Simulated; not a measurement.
# Fe4Si2O8, PBE +U: a self-consistent calculation at fixed positions

Program: an electronic-structure code (development build), plane waves with its own PAW datasets. The cell matches entry 9005824 of the Crystallography Open Database, at 1.043 times its volume per atom.

## Input

Lengths are in Å, energies in eV and positions fractional. Keys for the starting density, mixing and convergence are left out.

```yaml
crystal:
  lattice:
    - [0.0, 4.1910422, 4.1910422]
    - [4.1910422, 0.0, 4.1910422]
    - [4.1910422, 4.1910422, 0.0]
  atoms:
    - { symbol: Fe, position: [0.625, 0.625, 0.625], spin: 4.0 }
    - { symbol: Fe, position: [0.125, 0.625, 0.625], spin: -4.0 }
    - { symbol: Fe, position: [0.625, 0.625, 0.125], spin: 4.0 }
    - { symbol: Fe, position: [0.625, 0.125, 0.625], spin: -4.0 }
    - { symbol: Si, position: [0.0, 0.0, 0.0] }
    - { symbol: Si, position: [0.25, 0.25, 0.25] }
    - { symbol: O, position: [0.3658, 0.3658, 0.3658] }
    - { symbol: O, position: [0.3474, 0.8842, 0.8842] }
    - { symbol: O, position: [0.3658, 0.3658, 0.9026] }
    - { symbol: O, position: [0.8842, 0.3474, 0.8842] }
    - { symbol: O, position: [0.9026, 0.3658, 0.3658] }
    - { symbol: O, position: [0.8842, 0.8842, 0.8842] }
    - { symbol: O, position: [0.3658, 0.9026, 0.3658] }
    - { symbol: O, position: [0.8842, 0.8842, 0.3474] }
kpoints:
  mp_grid: { grid: [4, 4, 4], shift: [0.0, 0.0, 0.0] }
magnetization:
  spin_polarized: true
scf:
  occupations: { method: fermi_dirac, width: 0.0432 }
hamiltonian:
  pseudopotentials: { kind: paw }
  xc: pbe
  hubbard:
    projectors: all-electron-ortho-atomic
    sites: [{ species: Fe, l: d, u_eff: 6.26 }]
basis:
  ecutwfc: 420
```

## Result

- Free energy: -23731.5355 eV per cell, -1695.1097 eV per atom (its zero depends on the PAW datasets)
- Energy extrapolated to zero smearing: -23731.5355 eV per cell
- Valence electrons: 120
- k-points at the start of the run: 18
- Spin: collinear
- Total spin moment of the cell: about 0.0 μB

Electrons near each atom are the smooth valence density's integral over a sphere (radii in Å: Fe 1.40, Si 1.40, O 0.95). The spheres may overlap, only waves up to 11 Å⁻¹ are summed, and the values aren't ionic charges. The spin moments are the program's own, from other spheres that don't overlap.

| Atom | Electrons | Spin moment, μB |
|---|---|---|
| Fe 1 | 15.25 | 3.52 |
| Fe 2 | 15.25 | -3.52 |
| Fe 3 | 15.25 | 3.52 |
| Fe 4 | 15.25 | -3.52 |
| Si 5 | 6.31 | 0.00 |
| Si 6 | 6.31 | 0.00 |
| O 7 | 5.82 | -0.02 |
| O 8 | 5.82 | 0.02 |
| O 9 | 5.82 | -0.02 |
| O 10 | 5.82 | 0.02 |
| O 11 | 5.82 | 0.02 |
| O 12 | 5.82 | -0.02 |
| O 13 | 5.82 | 0.02 |
| O 14 | 5.82 | -0.02 |

Long-wave Fourier components of the smooth valence density, as its integral over the cell times exp(-iG·r), in electrons:

| h k l | d, Å | Re | Im |
|---|---|---|---|
| 0 0 1 | 4.839 | -14.4 | 14.4 |
| 0 1 0 | 4.839 | -14.4 | 14.4 |
| 1 0 0 | 4.839 | -14.4 | 14.4 |
| 1 1 1 | 4.839 | -14.4 | -14.4 |
| 0 1 -1 | 2.963 | 2.33 | 0.00 |
| 1 0 -1 | 2.963 | 2.33 | 0.00 |
| 1 1 2 | 2.963 | 2.31 | 0.00 |
| 1 2 1 | 2.963 | 2.33 | 0.00 |
| 1 -1 0 | 2.963 | 2.31 | 0.00 |
| 2 1 1 | 2.963 | 2.33 | 0.00 |
| 1 1 -1 | 2.527 | 15.5 | -15.5 |
| 1 2 0 | 2.527 | 15.5 | 15.5 |
| 2 1 0 | 2.527 | 15.5 | 15.5 |
| 2 2 1 | 2.527 | 15.5 | -15.5 |

This state isn't known to be the ground state.
